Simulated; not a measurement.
# Sr2Sb2Li2, PBE: a self-consistent calculation at fixed positions

Program: an electronic-structure code (development build), plane waves with its own PAW datasets. The cell is disordered. It was generated, and needn't be a real material.

## Input

Lengths are in Å, energies in eV and positions fractional. Keys for the starting density, mixing and convergence are left out.

```yaml
crystal:
  lattice:
    - [4.926162, 0.30537, -0.302885]
    - [0.923258, 7.542525, 0.665897]
    - [-0.217741, -0.530648, 4.69547]
  atoms:
    - { symbol: Sr, position: [0.039072, 0.38432, 0.829258] }
    - { symbol: Sr, position: [0.578255, 0.881212, 0.209241] }
    - { symbol: Sb, position: [0.607083, 0.358369, 0.267042] }
    - { symbol: Sb, position: [0.162478, 0.636718, 0.359581] }
    - { symbol: Li, position: [0.036711, 0.878645, 0.795852] }
    - { symbol: Li, position: [0.590296, 0.143381, 0.724624] }
kpoints:
  mp_grid: { grid: [4, 3, 4], shift: [0.5, 0.5, 0.5] }
magnetization:
  spin_polarized: false
scf:
  occupations: { method: fermi_dirac }
  lower_state_search: "off"
hamiltonian:
  pseudopotentials: { kind: paw }
  xc: pbe
basis:
  ecutwfc: 420
```

## Result

- Free energy: -20468.6861 eV per cell, -3411.4477 eV per atom (its zero depends on the PAW datasets)
- Energy extrapolated to zero smearing: -20468.6471 eV per cell
- Valence electrons: 56
- k-points at the start of the run: 24
- Spin: not polarised

Electrons near each atom are the smooth valence density's integral over a sphere (radii in Å: Sr 1.40, Sb 1.40, Li 1.40). The spheres may overlap, only waves up to 11 Å⁻¹ are summed, and the values aren't ionic charges.

| Atom | Electrons |
|---|---|
| Sr 1 | 8.10 |
| Sr 2 | 8.06 |
| Sb 3 | 13.18 |
| Sb 4 | 13.25 |
| Li 5 | 2.61 |
| Li 6 | 2.71 |

Long-wave Fourier components of the smooth valence density, as the integral over the cell of the density times exp(-iG·r), in electrons:

| h k l | d, Å | Re | Im |
|---|---|---|---|
| 0 1 0 | 7.508 | -14.0 | -0.42 |
| 1 0 0 | 4.838 | -2.10 | -0.43 |
| 0 0 1 | 4.699 | -3.52 | -17.0 |
| 1 1 0 | 4.433 | 4.29 | 12.2 |
| 0 1 -1 | 4.002 | -1.34 | -11.4 |
| 0 1 1 | 3.966 | 10.1 | 2.19 |
| 1 -1 0 | 3.778 | -16.5 | -1.00 |
| 0 2 0 | 3.754 | -3.00 | 11.4 |
| 1 0 -1 | 3.573 | -3.01 | -8.85 |
| 1 1 -1 | 3.412 | -13.2 | 1.95 |
| 1 2 0 | 3.253 | -12.0 | -8.51 |
| 1 0 1 | 3.200 | 1.91 | 16.2 |
| 1 -1 -1 | 3.068 | 9.69 | -2.53 |
| 1 1 1 | 3.066 | 1.18 | -15.6 |

This state isn't known to be the ground state.
